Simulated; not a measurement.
# Rh4Sr2, a composed functional: a self-consistent calculation at fixed positions

Program: an electronic-structure code (development build), plane waves with its own PAW datasets. The cell matches entry 1523824 of the Crystallography Open Database, at 0.981 times its volume per atom.

## Input

Lengths are in Å, energies in eV and positions fractional. Keys for the starting density, mixing and convergence are left out.

```yaml
crystal:
  lattice:
    - [0.0, 3.82269473, 3.82269473]
    - [3.82269473, 0.0, 3.82269473]
    - [3.82269473, 3.82269473, 0.0]
  atoms:
    - { symbol: Rh, position: [0.625, 0.625, 0.625] }
    - { symbol: Rh, position: [0.125, 0.625, 0.625] }
    - { symbol: Rh, position: [0.625, 0.625, 0.125] }
    - { symbol: Rh, position: [0.625, 0.125, 0.625] }
    - { symbol: Sr, position: [0.0, 0.0, 0.0] }
    - { symbol: Sr, position: [0.25, 0.25, 0.25] }
kpoints:
  mp_grid: { grid: [4, 4, 4], shift: [0.0, 0.0, 0.0] }
magnetization:
  spin_polarized: false
scf:
  occupations: { method: fermi_dirac, width: 0.0541 }
  lower_state_search: "off"
hamiltonian:
  pseudopotentials: { kind: paw }
  xc: { exchange: { rpw86: 0.44, b88: 0.56 }, correlation: pbesol }
basis:
  ecutwfc: 420
```

## Result

- Free energy: -32913.0837 eV per cell, -5485.5140 eV per atom (its zero depends on the PAW datasets)
- Energy extrapolated to zero smearing: -32913.0531 eV per cell
- Valence electrons: 88
- k-points at the start of the run: 8
- Spin: not polarised

Electrons near each atom are the smooth valence density's integral over a sphere (radii in Å: Rh 1.40, Sr 1.40). The spheres may overlap, only waves up to 11 Å⁻¹ are summed, and the values aren't ionic charges.

| Atom | Electrons |
|---|---|
| Rh 1 | 16.31 |
| Rh 2 | 16.31 |
| Rh 3 | 16.31 |
| Rh 4 | 16.31 |
| Sr 5 | 8.23 |
| Sr 6 | 8.23 |

Long-wave Fourier components of the smooth valence density, as its integral over the cell times exp(-iG·r), in electrons:

| h k l | d, Å | Re | Im |
|---|---|---|---|
| 0 1 0 | 4.414 | -12.6 | 12.6 |
| 1 0 0 | 4.414 | -12.6 | 12.6 |
| 1 1 1 | 4.414 | -12.6 | -12.6 |
| 0 0 1 | 4.414 | -12.6 | 12.6 |
| 1 -1 0 | 2.703 | 7.91 | 0.00 |
| 0 1 -1 | 2.703 | 7.91 | 0.00 |
| 1 0 -1 | 2.703 | 7.91 | 0.00 |
| 1 2 1 | 2.703 | 7.91 | 0.00 |
| 2 1 1 | 2.703 | 7.91 | 0.00 |
| 1 1 2 | 2.703 | 7.91 | 0.00 |
| 0 2 1 | 2.305 | 14.7 | 14.7 |
| 1 1 -1 | 2.305 | 14.7 | -14.7 |
| 1 2 0 | 2.305 | 14.7 | 14.7 |
| 1 -1 1 | 2.305 | 14.7 | -14.7 |

This state isn't known to be the ground state.
